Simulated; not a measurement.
# Ti4C2S2, r2SCAN: a self-consistent calculation at fixed positions

Program: an electronic-structure code (development build), plane waves with its own PAW datasets. The cell matches entry 9008971 of the Crystallography Open Database, at 1.026 times its volume per atom.

## Input

Lengths are in Å, energies in eV and positions fractional. Keys for the starting density, mixing and convergence are left out.

```yaml
crystal:
  lattice:
    - [3.23811457, 0.0, 0.0]
    - [-1.61905728, 2.80428792, 0.0]
    - [0.0, 0.0, 11.29809444]
  atoms:
    - { symbol: Ti, position: [0.33333, 0.66667, 0.099] }
    - { symbol: Ti, position: [0.66666, 0.33333, 0.599] }
    - { symbol: Ti, position: [0.33333, 0.66667, 0.401] }
    - { symbol: Ti, position: [0.66667, 0.33334, 0.901] }
    - { symbol: C, position: [0.0, 0.0, 0.0] }
    - { symbol: C, position: [0.0, 0.0, 0.5] }
    - { symbol: S, position: [0.66667, 0.33333, 0.25] }
    - { symbol: S, position: [0.33334, 0.66667, 0.75] }
kpoints:
  mp_grid: { grid: [6, 6, 2], shift: [0.0, 0.0, 0.0] }
magnetization:
  spin_polarized: true
scf:
  occupations: { method: fermi_dirac }
hamiltonian:
  pseudopotentials: { kind: paw }
  xc: r2scan
total_charge: -1
basis:
  ecutwfc: 500
```

## Result

- Free energy: -12329.6690 eV per cell, -1541.2086 eV per atom (its zero depends on the PAW datasets)
- Energy extrapolated to zero smearing: -12329.6129 eV per cell
- Valence electrons: 69
- k-points at the start of the run: 14
- Spin: collinear, with every site's spin moment under 0.01 μB

Electrons near each atom are the smooth valence density's integral over a sphere (radii in Å: Ti 1.40, C 1.06, S 1.32). The spheres may overlap, only waves up to 11 Å⁻¹ are summed, and the values aren't ionic charges.

| Atom | Electrons |
|---|---|
| Ti 1 | 11.35 |
| Ti 2 | 11.35 |
| Ti 3 | 11.35 |
| Ti 4 | 11.35 |
| C 5 | 3.96 |
| C 6 | 3.96 |
| S 7 | 5.71 |
| S 8 | 5.71 |

Long-wave Fourier components of the smooth valence density, as its integral over the cell times exp(-iG·r), in electrons:

| h k l | d, Å | Re | Im |
|---|---|---|---|
| 0 0 2 | 5.649 | 10.7 | 0.00 |
| 0 0 4 | 2.825 | -12.6 | 0.00 |
| 0 1 0 | 2.804 | -11.6 | 0.00 |
| 1 -1 0 | 2.804 | -11.6 | 0.00 |
| 1 0 0 | 2.804 | -11.6 | 0.00 |
| 0 1 1 | 2.722 | 9.72 | 0.00 |
| 0 1 -1 | 2.722 | -9.72 | 0.00 |
| 1 0 1 | 2.722 | -9.72 | 0.00 |
| 1 0 -1 | 2.722 | 9.72 | 0.00 |
| 1 -1 1 | 2.722 | 9.72 | 0.00 |
| 1 -1 -1 | 2.722 | -9.72 | 0.00 |
| 0 1 2 | 2.512 | 1.68 | 0.00 |
| 0 1 -2 | 2.512 | 1.68 | 0.00 |
| 1 -1 2 | 2.512 | 1.68 | 0.00 |

This state isn't known to be the ground state.
